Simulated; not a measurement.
# S2CuSc, PBE: a self-consistent calculation at fixed positions

Program: an electronic-structure code (development build), plane waves with its own PAW datasets. The cell is disordered. It was generated, and needn't be a real material.

## Input

Lengths are in Å, energies in eV and positions fractional. Keys for the starting density, mixing and convergence are left out.

```yaml
crystal:
  lattice:
    - [3.710841, -0.054953, 0.423298]
    - [-0.037364, 5.539864, 0.188562]
    - [-0.116659, 0.079429, 4.104656]
  atoms:
    - { symbol: S, position: [0.520119, 0.469546, 0.825064] }
    - { symbol: S, position: [0.560931, 0.07224, 0.431242] }
    - { symbol: Cu, position: [0.074863, 0.403816, 0.371943] }
    - { symbol: Sc, position: [0.085998, 0.883069, 0.969972] }
kpoints:
  mp_grid: { grid: [5, 3, 5], shift: [0.0, 0.5, 0.0] }
magnetization:
  spin_polarized: false
scf:
  occupations: { method: fermi_dirac }
  lower_state_search: "off"
hamiltonian:
  pseudopotentials: { kind: paw }
  xc: pbe
basis:
  ecutwfc: 420
```

## Result

- Free energy: -10567.0412 eV per cell, -2641.7603 eV per atom (its zero depends on the PAW datasets)
- Energy extrapolated to zero smearing: -10567.0228 eV per cell
- Valence electrons: 42
- k-points at the start of the run: 38
- Spin: not polarised

Electrons near each atom are the smooth valence density's integral over a sphere (radii in Å: S 1.32, Cu 1.40, Sc 1.40). The spheres may overlap, only waves up to 11 Å⁻¹ are summed, and the values aren't ionic charges.

| Atom | Electrons |
|---|---|
| S 1 | 5.13 |
| S 2 | 5.24 |
| Cu 3 | 18.16 |
| Sc 4 | 9.18 |

Long-wave Fourier components of the smooth valence density, as the integral over the cell of the density times exp(-iG·r), in electrons:

| h k l | d, Å | Re | Im |
|---|---|---|---|
| 0 1 0 | 5.534 | -8.14 | -6.83 |
| 0 0 1 | 4.086 | -5.45 | -8.47 |
| 1 0 0 | 3.721 | 13.4 | -9.14 |
| 0 1 1 | 3.377 | 2.48 | 17.5 |
| 0 1 -1 | 3.204 | 16.6 | 5.00 |
| 1 -1 0 | 3.120 | -5.38 | 5.92 |
| 1 1 0 | 3.057 | -7.51 | 1.42 |
| 1 0 1 | 2.877 | -6.75 | -8.64 |
| 0 2 0 | 2.767 | 9.02 | 17.9 |
| 1 0 -1 | 2.641 | 0.81 | 9.79 |
| 1 1 1 | 2.575 | 15.6 | 13.9 |
| 1 -1 1 | 2.530 | 18.2 | -6.25 |
| 1 -1 -1 | 2.432 | -1.71 | -19.7 |
| 0 2 1 | 2.352 | 3.82 | -4.45 |

This state isn't known to be the ground state.
